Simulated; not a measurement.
# Mg2Sb2Sr, a composed functional: a self-consistent calculation at fixed positions

Program: an electronic-structure code (development build), plane waves with its own PAW datasets. The cell is strained, with displaced atoms. It was generated, and needn't be a real material.

## Input

Lengths are in Å, energies in eV and positions fractional. Keys for the starting density, mixing and convergence are left out.

```yaml
crystal:
  lattice:
    - [4.763353, 0.014906, 0.007475]
    - [-2.368767, 4.111088, -0.011341]
    - [0.012453, -0.014626, 7.930331]
  atoms:
    - { symbol: Mg, position: [0.350057, 0.687575, 0.608653] }
    - { symbol: Mg, position: [0.639207, 0.283517, 0.383607] }
    - { symbol: Sb, position: [0.365499, 0.679092, 0.263867] }
    - { symbol: Sb, position: [0.677279, 0.317215, 0.749468] }
    - { symbol: Sr, position: [0.98262, 0.988698, 0.987512] }
kpoints:
  mp_grid: { grid: [4, 5, 3], shift: [0.5, 0.5, 0.0] }
magnetization:
  spin_polarized: false
scf:
  occupations: { method: fermi_dirac }
  lower_state_search: "off"
hamiltonian:
  pseudopotentials: { kind: paw }
  xc:
    exchange: { pbe: { weight: 1.0, kappa: 1.001, mu: 0.142 } }
    correlation: pbe
basis:
  ecutwfc: 420
```

## Result

- Free energy: -20162.2855 eV per cell, -4032.4571 eV per atom (its zero depends on the PAW datasets)
- Energy extrapolated to zero smearing: -20162.2854 eV per cell
- Valence electrons: 60
- k-points at the start of the run: 30
- Spin: not polarised

Electrons near each atom are the smooth valence density's integral over a sphere (radii in Å: Mg 1.40, Sb 1.40, Sr 1.40). The spheres may overlap, only waves up to 11 Å⁻¹ are summed, and the values aren't ionic charges.

| Atom | Electrons |
|---|---|
| Mg 1 | 8.89 |
| Mg 2 | 8.89 |
| Sb 3 | 13.26 |
| Sb 4 | 13.24 |
| Sr 5 | 7.99 |

Long-wave Fourier components of the smooth valence density, as its integral over the cell times exp(-iG·r), in electrons:

| h k l | d, Å | Re | Im |
|---|---|---|---|
| 0 0 1 | 7.930 | -6.79 | 0.38 |
| 1 0 0 | 4.135 | -16.0 | 2.04 |
| 0 1 0 | 4.119 | -7.85 | -0.08 |
| 1 -1 0 | 4.112 | -14.3 | 2.46 |
| 0 0 2 | 3.965 | -13.2 | 2.91 |
| 1 0 1 | 3.668 | 4.08 | 4.87 |
| 1 0 -1 | 3.665 | 22.6 | -1.47 |
| 0 1 -1 | 3.660 | 0.11 | -0.18 |
| 1 -1 1 | 3.658 | 21.9 | -2.70 |
| 0 1 1 | 3.649 | 18.7 | -0.45 |
| 1 -1 -1 | 3.644 | 3.25 | 0.35 |
| 1 0 2 | 2.863 | 2.65 | -2.20 |
| 0 1 -2 | 2.862 | -0.82 | -0.14 |
| 1 -1 2 | 2.861 | 21.5 | -0.95 |

This state isn't known to be the ground state.
